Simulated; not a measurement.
# B6Nd2, PBE: a self-consistent calculation at fixed positions

Program: an electronic-structure code (development build), plane waves with its own PAW datasets. The cell is a known structure type with other elements put in, at an estimated volume. It was generated, and needn't be a real material.

## Input

Lengths are in Å, energies in eV and positions fractional. Keys for the starting density, mixing and convergence are left out.

```yaml
crystal:
  lattice:
    - [7.88449107, 0.0, 0.0]
    - [0.0, 3.94224553, 0.0]
    - [0.0, 0.0, 3.94224553]
  atoms:
    - { symbol: B, position: [0.0, 0.5, 0.5] }
    - { symbol: B, position: [0.5, 0.5, 0.5] }
    - { symbol: B, position: [0.25, 0.0, 0.5] }
    - { symbol: B, position: [0.75, 0.0, 0.5] }
    - { symbol: B, position: [0.25, 0.5, 0.0] }
    - { symbol: B, position: [0.75, 0.5, 0.0] }
    - { symbol: Nd, position: [0.0, 0.0, 0.0] }
    - { symbol: Nd, position: [0.5, 0.0, 0.0] }
kpoints:
  mp_grid: { grid: [3, 5, 5], shift: [0.5, 0.5, 0.5] }
magnetization:
  spin_polarized: true
scf:
  occupations: { method: fermi_dirac, width: 0.1262 }
hamiltonian:
  pseudopotentials: { kind: paw }
  xc: pbe
basis:
  ecutwfc: 420
```

## Result

- Free energy: -15587.1393 eV per cell, -1948.3924 eV per atom (its zero depends on the PAW datasets)
- Energy extrapolated to zero smearing: -15586.8625 eV per cell
- Valence electrons: 46
- k-points at the start of the run: 12
- Spin: collinear
- Total spin moment of the cell: about 6.3 μB

Electrons near each atom are the smooth valence density's integral over a sphere (radii in Å: B 1.15, Nd 1.40). The spheres may overlap, only waves up to 11 Å⁻¹ are summed, and the values aren't ionic charges. The spin moments are the program's own, from other spheres that don't overlap.

| Atom | Electrons | Spin moment, μB |
|---|---|---|
| B 1 | 2.19 | 0.05 |
| B 2 | 2.19 | 0.05 |
| B 3 | 2.19 | 0.03 |
| B 4 | 2.19 | 0.03 |
| B 5 | 2.19 | 0.03 |
| B 6 | 2.19 | 0.03 |
| Nd 7 | 11.63 | 2.88 |
| Nd 8 | 11.63 | 2.88 |

Long-wave Fourier components of the smooth valence density, as its integral over the cell times exp(-iG·r), in electrons:

| h k l | d, Å | Re | Im |
|---|---|---|---|
| 2 0 0 | 3.942 | 13.8 | 0.00 |
| 0 0 1 | 3.942 | 13.9 | 0.00 |
| 0 1 0 | 3.942 | 13.9 | 0.00 |
| 2 0 1 | 2.788 | 9.51 | 0.00 |
| 2 0 -1 | 2.788 | 9.51 | 0.00 |
| 2 1 0 | 2.788 | 9.51 | 0.00 |
| 2 -1 0 | 2.788 | 9.51 | 0.00 |
| 0 1 1 | 2.788 | 9.51 | 0.00 |
| 0 1 -1 | 2.788 | 9.51 | 0.00 |
| 2 1 1 | 2.276 | 12.0 | 0.00 |
| 2 1 -1 | 2.276 | 12.0 | 0.00 |
| 2 -1 1 | 2.276 | 12.0 | 0.00 |
| 2 -1 -1 | 2.276 | 12.0 | 0.00 |
| 4 0 0 | 1.971 | 8.03 | 0.00 |

This state isn't known to be the ground state. An open f shell has many self-consistent states, and a run often ends in a higher one.
